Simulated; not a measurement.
# CrO2Cu, r2SCAN: a self-consistent calculation at fixed positions

Program: an electronic-structure code (development build), plane waves with its own PAW datasets. The cell is a known structure type with other elements put in, then strained and with its atoms displaced. It was generated, and needn't be a real material.

## Input

Lengths are in Å, energies in eV and positions fractional. Keys for the starting density, mixing and convergence are left out.

```yaml
crystal:
  lattice:
    - [2.834133, 0.09722, 0.060513]
    - [-1.332871, 2.517755, -0.018541]
    - [0.068949, -1.682945, 5.931619]
  atoms:
    - { symbol: Cr, position: [0.504994, 0.998638, 0.5076] }
    - { symbol: O, position: [0.123381, 0.237159, 0.335581] }
    - { symbol: O, position: [0.880059, 0.770719, 0.665559] }
    - { symbol: Cu, position: [0.996234, 0.994743, 0.002308] }
kpoints:
  mp_grid: { grid: [7, 7, 3], shift: [0.5, 0.5, 0.5] }
magnetization:
  spin_polarized: true
scf:
  occupations: { method: fermi_dirac }
hamiltonian:
  pseudopotentials: { kind: paw }
  xc: r2scan
basis:
  ecutwfc: 500
```

## Result

- Free energy: -11152.4883 eV per cell, -2788.1221 eV per atom (its zero depends on the PAW datasets)
- Energy extrapolated to zero smearing: -11152.4881 eV per cell
- Valence electrons: 45
- k-points at the start of the run: 74
- Spin: collinear
- Total spin moment of the cell: about 3.0 μB

Electrons near each atom are the smooth valence density's integral over a sphere (radii in Å: Cr 1.40, O 0.95, Cu 1.40). The spheres may overlap, only waves up to 11 Å⁻¹ are summed, and the values aren't ionic charges. The spin moments are the program's own, from other spheres that don't overlap.

| Atom | Electrons | Spin moment, μB |
|---|---|---|
| Cr 1 | 14.54 | 2.30 |
| O 2 | 5.80 | 0.03 |
| O 3 | 5.85 | 0.02 |
| Cu 4 | 18.44 | 0.02 |

Long-wave Fourier components of the smooth valence density, as the integral over the cell of the density times exp(-iG·r), in electrons:

| h k l | d, Å | Re | Im |
|---|---|---|---|
| 0 0 1 | 5.935 | -0.47 | 0.34 |
| 0 0 2 | 2.968 | 19.4 | -1.26 |
| 1 0 0 | 2.538 | 10.8 | 0.52 |
| 0 1 -1 | 2.533 | 11.4 | 0.03 |
| 0 1 0 | 2.467 | 22.1 | 0.49 |
| 1 0 -1 | 2.424 | 22.7 | 0.61 |
| 1 -1 0 | 2.377 | 10.7 | 0.27 |
| 1 -1 1 | 2.344 | 21.7 | -0.96 |
| 1 0 1 | 2.252 | 13.1 | -0.38 |
| 0 1 -2 | 2.214 | 13.2 | 1.64 |
| 1 -1 -1 | 2.090 | 12.7 | 0.00 |
| 0 1 1 | 2.087 | -0.99 | 0.66 |
| 1 0 -2 | 2.033 | -1.12 | 0.20 |
| 1 -1 2 | 2.026 | -0.88 | 0.42 |

This state isn't known to be the ground state.
